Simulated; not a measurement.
# Co4B4Nd2, PBE: a self-consistent calculation at fixed positions

Program: an electronic-structure code (development build), plane waves with its own PAW datasets. The cell is strained, with displaced atoms. It was generated, and needn't be a real material.

## Input

Lengths are in Å, energies in eV and positions fractional. Keys for the starting density, mixing and convergence are left out.

```yaml
crystal:
  lattice:
    - [-1.873241, 1.80386, 4.760375]
    - [3.519339, -0.101233, -0.046323]
    - [-0.202465, 7.207067, -0.071408]
  atoms:
    - { symbol: Co, position: [0.500563, 0.252037, 0.620204] }
    - { symbol: Co, position: [0.500095, 0.228575, 0.124917] }
    - { symbol: Co, position: [0.499813, 0.745692, 0.881831] }
    - { symbol: Co, position: [0.507245, 0.76571, 0.374398] }
    - { symbol: B, position: [0.743161, 0.375809, 0.317114] }
    - { symbol: B, position: [0.762292, 0.364821, 0.797812] }
    - { symbol: B, position: [0.256134, 0.618163, 0.185294] }
    - { symbol: B, position: [0.234259, 0.619456, 0.688449] }
    - { symbol: Nd, position: [0.987865, 0.99616, 0.002016] }
    - { symbol: Nd, position: [0.004304, 0.019003, 0.500053] }
kpoints:
  mp_grid: { grid: [4, 6, 3], shift: [0.5, 0.5, 0.0] }
magnetization:
  spin_polarized: false
scf:
  occupations: { method: fermi_dirac }
  lower_state_search: "off"
hamiltonian:
  pseudopotentials: { kind: paw }
  xc: pbe
basis:
  ecutwfc: 420
```

## Result

- Free energy: -35791.0195 eV per cell, -3579.1020 eV per atom (its zero depends on the PAW datasets)
- Energy extrapolated to zero smearing: -35790.5168 eV per cell
- Valence electrons: 108
- k-points at the start of the run: 36
- Spin: not polarised

Electrons near each atom are the smooth valence density's integral over a sphere (radii in Å: Co 1.39, B 1.15, Nd 1.40). The spheres may overlap, only waves up to 11 Å⁻¹ are summed, and the values aren't ionic charges.

| Atom | Electrons |
|---|---|
| Co 1 | 17.19 |
| Co 2 | 17.23 |
| Co 3 | 17.15 |
| Co 4 | 17.27 |
| B 5 | 2.87 |
| B 6 | 2.81 |
| B 7 | 2.84 |
| B 8 | 2.79 |
| Nd 9 | 11.66 |
| Nd 10 | 11.68 |

Long-wave Fourier components of the smooth valence density, as its integral over the cell times exp(-iG·r), in electrons:

| h k l | d, Å | Re | Im |
|---|---|---|---|
| 0 0 1 | 6.779 | -0.07 | -0.89 |
| 1 0 0 | 4.753 | -39.6 | 1.23 |
| 1 0 1 | 4.707 | 0.14 | 1.43 |
| 1 0 -1 | 3.392 | -0.58 | -0.97 |
| 0 0 2 | 3.389 | 12.2 | -0.42 |
| 1 0 2 | 3.342 | 7.96 | 0.00 |
| 1 -1 0 | 3.326 | 8.15 | 1.32 |
| 0 1 0 | 3.267 | 12.6 | -0.82 |
| 1 -1 1 | 3.194 | -0.25 | 2.37 |
| 0 1 1 | 3.033 | 0.66 | -0.62 |
| 0 1 -1 | 2.861 | 0.06 | 4.17 |
| 1 -1 -1 | 2.813 | -0.66 | -0.82 |
| 1 -1 2 | 2.589 | -31.5 | 2.00 |
| 2 0 1 | 2.523 | -0.45 | 1.34 |

This state isn't known to be the ground state.
